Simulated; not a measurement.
# Sm2W4, HSE06: a self-consistent calculation at fixed positions

Program: an electronic-structure code (development build), plane waves with its own PAW datasets. The cell is a known structure type with other elements put in, at an estimated volume. It was generated, and needn't be a real material.

## Input

Lengths are in Å, energies in eV and positions fractional. Keys for the starting density, mixing and convergence are left out.

```yaml
crystal:
  lattice:
    - [0.0, 4.052054, 4.052054]
    - [4.052054, 0.0, 4.052054]
    - [4.052054, 4.052054, 0.0]
  atoms:
    - { symbol: Sm, position: [0.0, 0.0, 0.0] }
    - { symbol: Sm, position: [0.25, 0.25, 0.25] }
    - { symbol: W, position: [0.625, 0.625, 0.625] }
    - { symbol: W, position: [0.125, 0.625, 0.625] }
    - { symbol: W, position: [0.625, 0.625, 0.125] }
    - { symbol: W, position: [0.625, 0.125, 0.625] }
kpoints:
  mp_grid: { grid: [2, 2, 2], shift: [0, 0, 0] }
magnetization:
  spin_polarized: false
scf:
  occupations: { method: gaussian, width: 0.1972 }
hamiltonian:
  pseudopotentials: { kind: paw }
  xc: hse06
basis:
  ecutwfc: 420
```

## Result

The hybrid ran on the mesh above. Its free energy and density were then corrected to a 4×4×4 mesh, by adding the change that a PBE run showed between the two meshes.

- Free energy: -58019.8362 eV per cell, -9669.9727 eV per atom (its zero depends on the PAW datasets)
- Valence electrons: 88
- Spin: not polarised

Electrons near each atom are the smooth valence density's integral over a sphere (radii in Å: Sm 1.40, W 1.40). The spheres may overlap, only waves up to 11 Å⁻¹ are summed, and the values aren't ionic charges.

| Atom | Electrons |
|---|---|
| Sm 1 | 13.75 |
| Sm 2 | 13.75 |
| W 3 | 12.30 |
| W 4 | 12.30 |
| W 5 | 12.30 |
| W 6 | 12.30 |

Long-wave Fourier components of the smooth valence density, as its integral over the cell times exp(-iG·r), in electrons:

| h k l | d, Å | Re | Im |
|---|---|---|---|
| 0 0 1 | 4.679 | -2.91 | 2.91 |
| 0 1 0 | 4.679 | -2.91 | 2.91 |
| 1 0 0 | 4.679 | -2.91 | 2.91 |
| 1 1 1 | 4.679 | -2.91 | -2.91 |
| 0 1 -1 | 2.865 | 16.6 | 0.00 |
| 1 0 -1 | 2.865 | 16.6 | 0.01 |
| 1 1 2 | 2.865 | 16.6 | 0.00 |
| 1 2 1 | 2.865 | 16.6 | -0.01 |
| 1 -1 0 | 2.865 | 16.6 | 0.00 |
| 2 1 1 | 2.865 | 16.6 | 0.00 |
| 0 1 2 | 2.443 | 14.6 | 14.6 |
| 0 2 1 | 2.443 | 14.6 | 14.6 |
| 1 0 2 | 2.443 | 14.6 | 14.6 |
| 1 1 -1 | 2.443 | 14.6 | -14.6 |

This state isn't known to be the ground state.
